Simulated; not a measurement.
# Co4U2, PBE: a self-consistent calculation at fixed positions

Program: an electronic-structure code (development build), plane waves with its own PAW datasets. The cell matches entry 1525004 of the Crystallography Open Database, at 1.006 times its volume per atom.

## Input

Lengths are in Å, energies in eV and positions fractional. Keys for the starting density, mixing and convergence are left out.

```yaml
crystal:
  lattice:
    - [0.0, 3.49599, 3.49599]
    - [3.49599, 0.0, 3.49599]
    - [3.49599, 3.49599, 0.0]
  atoms:
    - { symbol: Co, position: [0.625, 0.625, 0.625] }
    - { symbol: Co, position: [0.125, 0.625, 0.625] }
    - { symbol: Co, position: [0.625, 0.625, 0.125] }
    - { symbol: Co, position: [0.625, 0.125, 0.625] }
    - { symbol: U, position: [0.0, 0.0, 0.0] }
    - { symbol: U, position: [0.25, 0.25, 0.25] }
kpoints:
  mp_grid: { grid: [5, 5, 5], shift: [0.0, 0.0, 0.0] }
magnetization:
  spin_polarized: false
scf:
  occupations: { method: fermi_dirac }
  lower_state_search: "off"
hamiltonian:
  pseudopotentials: { kind: paw }
  xc: pbe
basis:
  ecutwfc: 420
```

## Result

- Free energy: -48687.2034 eV per cell, -8114.5339 eV per atom (its zero depends on the PAW datasets)
- Energy extrapolated to zero smearing: -48687.0208 eV per cell
- Valence electrons: 96
- k-points at the start of the run: 10
- Spin: not polarised

Electrons near each atom are the smooth valence density's integral over a sphere (radii in Å: Co 1.39, U 1.40). The spheres may overlap, only waves up to 11 Å⁻¹ are summed, and the values aren't ionic charges.

| Atom | Electrons |
|---|---|
| Co 1 | 17.16 |
| Co 2 | 17.16 |
| Co 3 | 17.16 |
| Co 4 | 17.16 |
| U 5 | 11.09 |
| U 6 | 11.09 |

Long-wave Fourier components of the smooth valence density, as the integral over the cell of the density times exp(-iG·r), in electrons:

| h k l | d, Å | Re | Im |
|---|---|---|---|
| 0 1 0 | 4.037 | -12.1 | 12.1 |
| 1 0 0 | 4.037 | -12.1 | 12.1 |
| 0 0 1 | 4.037 | -12.1 | 12.1 |
| 1 1 1 | 4.037 | -12.1 | -12.1 |
| 1 -1 0 | 2.472 | 7.23 | 0.00 |
| 0 1 -1 | 2.472 | 7.23 | 0.00 |
| 1 0 -1 | 2.472 | 7.23 | 0.00 |
| 1 1 2 | 2.472 | 7.23 | 0.00 |
| 1 2 1 | 2.472 | 7.23 | 0.00 |
| 2 1 1 | 2.472 | 7.23 | 0.00 |
| 0 2 1 | 2.108 | 16.4 | 16.4 |
| 1 1 -1 | 2.108 | 16.4 | -16.4 |
| 1 2 0 | 2.108 | 16.4 | 16.4 |
| 2 0 1 | 2.108 | 16.4 | 16.4 |

This state isn't known to be the ground state. Spin polarisation was switched off, and a magnetic state may lie much lower.
